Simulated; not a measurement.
# CsI, r2SCAN0: a self-consistent calculation at fixed positions

Program: an electronic-structure code (development build), plane waves with its own PAW datasets. The cell is a known structure type with other elements put in, at an estimated volume. It was generated, and needn't be a real material.

## Input

Lengths are in Å, energies in eV and positions fractional. Keys for the starting density, mixing and convergence are left out.

```yaml
crystal:
  lattice:
    - [0.0, 3.712084, 3.712084]
    - [3.712084, 0.0, 3.712084]
    - [3.712084, 3.712084, 0.0]
  atoms:
    - { symbol: Cs, position: [0.0, 0.0, 0.0] }
    - { symbol: I, position: [0.5, 0.5, 0.5] }
kpoints:
  mp_grid: { grid: [3, 3, 3], shift: [0, 0, 0] }
magnetization:
  spin_polarized: false
scf:
  occupations: { method: gaussian, width: 0.0142 }
hamiltonian:
  pseudopotentials: { kind: paw }
  xc: r2scan0
basis:
  ecutwfc: 500
```

## Result

The hybrid ran on the mesh above. Its free energy and density were then corrected to a 4×4×4 mesh, by adding the change that an r2SCAN run showed between the two meshes.

- Free energy: -13217.9163 eV per cell, -6608.9581 eV per atom (its zero depends on the PAW datasets)
- Valence electrons: 26
- k-points at the start of the run: 4
- Spin: not polarised

Electrons near each atom are the smooth valence density's integral over a sphere (radii in Å: Cs 1.40, I 1.40). The spheres may overlap, only waves up to 11 Å⁻¹ are summed, and the values aren't ionic charges.

| Atom | Electrons |
|---|---|
| Cs 1 | 6.68 |
| I 2 | 15.17 |

Long-wave Fourier components of the smooth valence density, as its integral over the cell times exp(-iG·r), in electrons:

| h k l | d, Å | Re | Im |
|---|---|---|---|
| 0 0 1 | 4.286 | -7.98 | 0.00 |
| 0 1 0 | 4.286 | -7.98 | 0.00 |
| 1 0 0 | 4.286 | -7.98 | 0.00 |
| 1 1 1 | 4.286 | -7.98 | 0.00 |
| 0 1 1 | 3.712 | 16.2 | 0.00 |
| 1 0 1 | 3.712 | 16.2 | 0.00 |
| 1 1 0 | 3.712 | 16.2 | 0.00 |
| 1 -1 0 | 2.625 | 11.0 | 0.00 |
| 0 1 -1 | 2.625 | 11.0 | 0.00 |
| 1 0 -1 | 2.625 | 11.0 | 0.00 |
| 1 1 2 | 2.625 | 11.0 | 0.00 |
| 1 2 1 | 2.625 | 11.0 | 0.00 |
| 2 1 1 | 2.625 | 11.0 | 0.00 |
| 0 2 1 | 2.239 | -6.18 | 0.00 |

This state isn't known to be the ground state.
